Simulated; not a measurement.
# MgK2H4, a composed functional: a self-consistent calculation at fixed positions

Program: an electronic-structure code (development build), plane waves with its own PAW datasets. The cell is strained, with displaced atoms. It was generated, and needn't be a real material.

## Input

Lengths are in Å, energies in eV and positions fractional. Keys for the starting density, mixing and convergence are left out.

```yaml
crystal:
  lattice:
    - [-0.002053, 4.05657, -0.134161]
    - [4.089193, -0.002053, 0.022599]
    - [2.005519, 2.253161, -6.793543]
  atoms:
    - { symbol: Mg, position: [0.976879, 0.003837, 0.986003] }
    - { symbol: K, position: [0.372126, 0.362333, 0.297765] }
    - { symbol: K, position: [0.648669, 0.642441, 0.692437] }
    - { symbol: H, position: [0.162364, 0.129423, 0.704476] }
    - { symbol: H, position: [0.828489, 0.856887, 0.298366] }
    - { symbol: H, position: [0.51266, 0.009361, 0.984847] }
    - { symbol: H, position: [0.994941, 0.5324, 0.005928] }
kpoints:
  mp_grid: { grid: [5, 5, 3], shift: [0.5, 0.5, 0.5] }
magnetization:
  spin_polarized: false
scf:
  occupations: { method: fermi_dirac }
  lower_state_search: "off"
hamiltonian:
  pseudopotentials: { kind: paw }
  xc: { exchange: { b88: 0.81, rpw86: 0.19 }, correlation: lyp }
basis:
  ecutwfc: 420
```

## Result

- Free energy: -5086.2037 eV per cell, -726.6005 eV per atom (its zero depends on the PAW datasets)
- Energy extrapolated to zero smearing: -5086.2037 eV per cell
- Valence electrons: 32
- k-points at the start of the run: 38
- Spin: not polarised

Electrons near each atom are the smooth valence density's integral over a sphere (radii in Å: Mg 1.40, K 1.40, H 0.66). The spheres may overlap, only waves up to 11 Å⁻¹ are summed, and the values aren't ionic charges.

| Atom | Electrons |
|---|---|
| Mg 1 | 9.01 |
| K 2 | 7.84 |
| K 3 | 7.84 |
| H 4 | 0.67 |
| H 5 | 0.65 |
| H 6 | 0.68 |
| H 7 | 0.68 |

Long-wave Fourier components of the smooth valence density, as its integral over the cell times exp(-iG·r), in electrons:

| h k l | d, Å | Re | Im |
|---|---|---|---|
| 0 0 1 | 6.726 | 5.50 | 0.69 |
| 1 0 1 | 3.951 | 2.68 | 2.06 |
| 0 1 0 | 3.924 | 1.30 | 0.13 |
| 0 1 1 | 3.900 | 2.47 | 0.71 |
| 1 0 0 | 3.809 | 0.83 | 1.79 |
| 0 0 2 | 3.363 | -1.26 | 0.91 |
| 1 0 2 | 3.110 | 15.4 | 2.11 |
| 0 1 -1 | 3.038 | 15.0 | -1.30 |
| 0 1 2 | 3.005 | 15.2 | 1.86 |
| 1 0 -1 | 2.911 | 14.5 | -0.33 |
| 1 -1 0 | 2.878 | 16.6 | 0.49 |
| 1 1 1 | 2.877 | 16.5 | 1.31 |
| 1 -1 1 | 2.700 | 1.75 | 1.58 |
| 1 1 2 | 2.683 | 0.29 | 2.22 |

This state isn't known to be the ground state.
